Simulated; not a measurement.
# K2EuF6Li, r2SCAN +U: a self-consistent calculation at fixed positions

Program: an electronic-structure code (development build), plane waves with its own PAW datasets. The cell is a known structure type with other elements put in, at an estimated volume. It was generated, and needn't be a real material.

## Input

Lengths are in Å, energies in eV and positions fractional. Keys for the starting density, mixing and convergence are left out.

```yaml
crystal:
  lattice:
    - [0.0, 4.26239368, 4.26239368]
    - [4.26239368, 0.0, 4.26239368]
    - [4.26239368, 4.26239368, 0.0]
  atoms:
    - { symbol: K, position: [0.25, 0.25, 0.25] }
    - { symbol: K, position: [0.75, 0.75, 0.75] }
    - { symbol: Eu, position: [0.0, 0.0, 0.0] }
    - { symbol: F, position: [0.7658, 0.2342, 0.2342] }
    - { symbol: F, position: [0.2342, 0.7658, 0.2342] }
    - { symbol: F, position: [0.2342, 0.7658, 0.7658] }
    - { symbol: F, position: [0.7658, 0.2342, 0.7658] }
    - { symbol: F, position: [0.2342, 0.2342, 0.7658] }
    - { symbol: F, position: [0.7658, 0.7658, 0.2342] }
    - { symbol: Li, position: [0.5, 0.5, 0.5] }
kpoints:
  mp_grid: { grid: [4, 4, 4], shift: [0.0, 0.0, 0.0] }
magnetization:
  spin_polarized: true
scf:
  occupations: { method: fermi_dirac, width: 0.0191 }
hamiltonian:
  pseudopotentials: { kind: paw }
  xc: r2scan
  hubbard:
    projectors: all-electron-ortho-atomic
    sites: [{ species: Eu, l: f, u_eff: 2.76 }]
basis:
  ecutwfc: 500
```

## Result

- Free energy: -16941.8473 eV per cell, -1694.1847 eV per atom (its zero depends on the PAW datasets)
- Energy extrapolated to zero smearing: -16941.8473 eV per cell
- Valence electrons: 80
- k-points at the start of the run: 36 (the crystal's symmetry wasn't imposed)
- Spin: collinear
- Total spin moment of the cell: about 6.0 μB

Electrons near each atom are the smooth valence density's integral over a sphere (radii in Å: K 1.40, Eu 1.40, F 0.96, Li 1.40). The spheres may overlap, only waves up to 11 Å⁻¹ are summed, and the values aren't ionic charges. The spin moments are the program's own, from other spheres that don't overlap.

| Atom | Electrons | Spin moment, μB |
|---|---|---|
| K 1 | 7.80 | 0.00 |
| K 2 | 7.80 | 0.00 |
| Eu 3 | 15.82 | 5.69 |
| F 4 | 6.81 | 0.00 |
| F 5 | 6.81 | 0.00 |
| F 6 | 6.81 | 0.00 |
| F 7 | 6.81 | 0.00 |
| F 8 | 6.81 | 0.00 |
| F 9 | 6.81 | 0.00 |
| Li 10 | 2.55 | 0.00 |

Eigenvalues of the Hubbard occupation matrices (spin up; spin down):

- Eu 3 4f: 0.06 1.00 1.00 1.00 1.00 1.00 1.00; 0.00 0.01 0.01 0.01 0.03 0.03 0.03

Long-wave Fourier components of the smooth valence density, as its integral over the cell times exp(-iG·r), in electrons:

| h k l | d, Å | Re | Im |
|---|---|---|---|
| 0 0 1 | 4.922 | 14.8 | 0.00 |
| 0 1 0 | 4.922 | 14.8 | 0.00 |
| 1 0 0 | 4.922 | 14.8 | 0.00 |
| 1 1 1 | 4.922 | 14.8 | 0.00 |
| 0 1 1 | 4.262 | 14.5 | 0.00 |
| 1 0 1 | 4.262 | 14.5 | 0.00 |
| 1 1 0 | 4.262 | 14.5 | 0.00 |
| 0 1 -1 | 3.014 | 10.9 | 0.00 |
| 1 0 -1 | 3.014 | 10.9 | 0.00 |
| 1 1 2 | 3.014 | 10.9 | 0.00 |
| 1 2 1 | 3.014 | 10.9 | 0.00 |
| 1 -1 0 | 3.014 | 10.9 | 0.00 |
| 2 1 1 | 3.014 | 10.9 | 0.00 |
| 0 1 2 | 2.570 | 5.66 | 0.00 |

This state isn't known to be the ground state.
